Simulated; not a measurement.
# Nd2, PBE: a self-consistent calculation at fixed positions

Program: an electronic-structure code (development build), plane waves with its own PAW datasets. The cell is a known structure type with other elements put in, at an estimated volume. It was generated, and needn't be a real material.

## Input

Lengths are in Å, energies in eV and positions fractional. Keys for the starting density, mixing and convergence are left out.

```yaml
crystal:
  lattice:
    - [3.679088, 0.0, 0.0]
    - [-1.839544, 3.186186, 0.0]
    - [0.0, 0.0, 5.936277]
  atoms:
    - { symbol: Nd, position: [0.33333, 0.66667, 0.25] }
    - { symbol: Nd, position: [0.66666, 0.33333, 0.75] }
kpoints:
  mp_grid: { grid: [6, 6, 3], shift: [0.0, 0.0, 0.0] }
magnetization:
  spin_polarized: false
scf:
  occupations: { method: fermi_dirac, width: 0.1006 }
  lower_state_search: "off"
hamiltonian:
  pseudopotentials: { kind: paw }
  xc: pbe
basis:
  ecutwfc: 420
```

## Result

- Free energy: -14658.7050 eV per cell, -7329.3525 eV per atom (its zero depends on the PAW datasets)
- Energy extrapolated to zero smearing: -14658.1495 eV per cell
- Valence electrons: 28
- k-points at the start of the run: 14
- Spin: not polarised

Electrons near each atom are the smooth valence density's integral over a sphere (radii in Å: Nd 1.40). The spheres may overlap, only waves up to 11 Å⁻¹ are summed, and the values aren't ionic charges.

| Atom | Electrons |
|---|---|
| Nd 1 | 11.55 |
| Nd 2 | 11.55 |

Long-wave Fourier components of the smooth valence density, as its integral over the cell times exp(-iG·r), in electrons:

| h k l | d, Å | Re | Im |
|---|---|---|---|
| 0 1 0 | 3.186 | -6.99 | 0.00 |
| 1 0 0 | 3.186 | -6.99 | 0.00 |
| 1 -1 0 | 3.186 | -6.99 | 0.00 |
| 0 0 2 | 2.968 | -12.8 | 0.00 |
| 0 1 1 | 2.807 | 10.3 | 0.00 |
| 0 1 -1 | 2.807 | -10.3 | 0.00 |
| 1 0 1 | 2.807 | -10.3 | 0.00 |
| 1 0 -1 | 2.807 | 10.3 | 0.00 |
| 1 -1 1 | 2.807 | 10.3 | 0.00 |
| 1 -1 -1 | 2.807 | -10.3 | 0.00 |
| 0 1 2 | 2.172 | 3.94 | 0.00 |
| 0 1 -2 | 2.172 | 3.94 | 0.00 |
| 1 0 2 | 2.172 | 3.94 | 0.00 |
| 1 0 -2 | 2.172 | 3.94 | 0.00 |

This state isn't known to be the ground state.
